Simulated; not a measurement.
# GdNaRb2Cl6, PBE +U: a self-consistent calculation at fixed positions

Program: an electronic-structure code (development build), plane waves with its own PAW datasets. The cell is a known structure type with other elements put in, at an estimated volume. It was generated, and needn't be a real material.

## Input

Lengths are in Å, energies in eV and positions fractional. Keys for the starting density, mixing and convergence are left out.

```yaml
crystal:
  lattice:
    - [0.0, 5.45846035, 5.45846035]
    - [5.45846035, 0.0, 5.45846035]
    - [5.45846035, 5.45846035, 0.0]
  atoms:
    - { symbol: Gd, position: [0.0, 0.0, 0.0], spin: 7.0 }
    - { symbol: Na, position: [0.5, 0.5, 0.5] }
    - { symbol: Rb, position: [0.25, 0.25, 0.25] }
    - { symbol: Rb, position: [0.75, 0.75, 0.75] }
    - { symbol: Cl, position: [0.750070517, 0.249929483, 0.249929483] }
    - { symbol: Cl, position: [0.249929483, 0.750070517, 0.750070517] }
    - { symbol: Cl, position: [0.249929483, 0.750070517, 0.249929483] }
    - { symbol: Cl, position: [0.750070517, 0.249929483, 0.750070517] }
    - { symbol: Cl, position: [0.249929483, 0.249929483, 0.750070517] }
    - { symbol: Cl, position: [0.750070517, 0.750070517, 0.249929483] }
kpoints:
  mp_grid: { grid: [3, 3, 3], shift: [0.0, 0.0, 0.0] }
magnetization:
  spin_polarized: true
scf:
  occupations: { method: fermi_dirac, width: 0.0841 }
hamiltonian:
  pseudopotentials: { kind: paw }
  xc: pbe
  hubbard:
    projectors: all-electron-ortho-atomic
    sites: [{ species: Gd, l: f, u_eff: 6.49 }]
basis:
  ecutwfc: 420
```

## Result

- Free energy: -23851.0318 eV per cell, -2385.1032 eV per atom (its zero depends on the PAW datasets)
- Energy extrapolated to zero smearing: -23851.0318 eV per cell
- Valence electrons: 87
- k-points at the start of the run: 4
- Spin: collinear
- Total spin moment of the cell: about 7.0 μB

Electrons near each atom are the smooth valence density's integral over a sphere (radii in Å: Gd 1.40, Na 1.40, Rb 1.40, Cl 1.28). The spheres may overlap, only waves up to 11 Å⁻¹ are summed, and the values aren't ionic charges. The spin moments are the program's own, from other spheres that don't overlap.

| Atom | Electrons | Spin moment, μB |
|---|---|---|
| Gd 1 | 15.54 | 6.97 |
| Na 2 | 8.30 | 0.00 |
| Rb 3 | 7.41 | 0.00 |
| Rb 4 | 7.41 | 0.00 |
| Cl 5 | 6.23 | -0.01 |
| Cl 6 | 6.23 | -0.01 |
| Cl 7 | 6.23 | -0.01 |
| Cl 8 | 6.23 | -0.01 |
| Cl 9 | 6.23 | -0.01 |
| Cl 10 | 6.23 | -0.01 |

Eigenvalues of the Hubbard occupation matrices (spin up; spin down):

- Gd 1 4f: 1.00 1.00 1.00 1.00 1.00 1.00 1.00; 0.00 0.00 0.00 0.00 0.01 0.01 0.01

Long-wave Fourier components of the smooth valence density, as its integral over the cell times exp(-iG·r), in electrons:

| h k l | d, Å | Re | Im |
|---|---|---|---|
| 0 0 1 | 6.303 | 7.13 | 0.00 |
| 0 1 0 | 6.303 | 7.13 | 0.00 |
| 1 0 0 | 6.303 | 7.13 | 0.00 |
| 1 1 1 | 6.303 | 7.13 | 0.00 |
| 0 1 1 | 5.458 | 20.6 | 0.00 |
| 1 0 1 | 5.458 | 20.6 | 0.00 |
| 1 1 0 | 5.458 | 20.6 | 0.00 |
| 0 1 -1 | 3.860 | 20.9 | 0.00 |
| 1 0 -1 | 3.860 | 20.9 | 0.00 |
| 1 1 2 | 3.860 | 20.9 | 0.00 |
| 1 2 1 | 3.860 | 20.9 | 0.00 |
| 1 -1 0 | 3.860 | 20.9 | 0.00 |
| 2 1 1 | 3.860 | 20.9 | 0.00 |
| 0 1 2 | 3.292 | 4.23 | 0.00 |

This state isn't known to be the ground state.
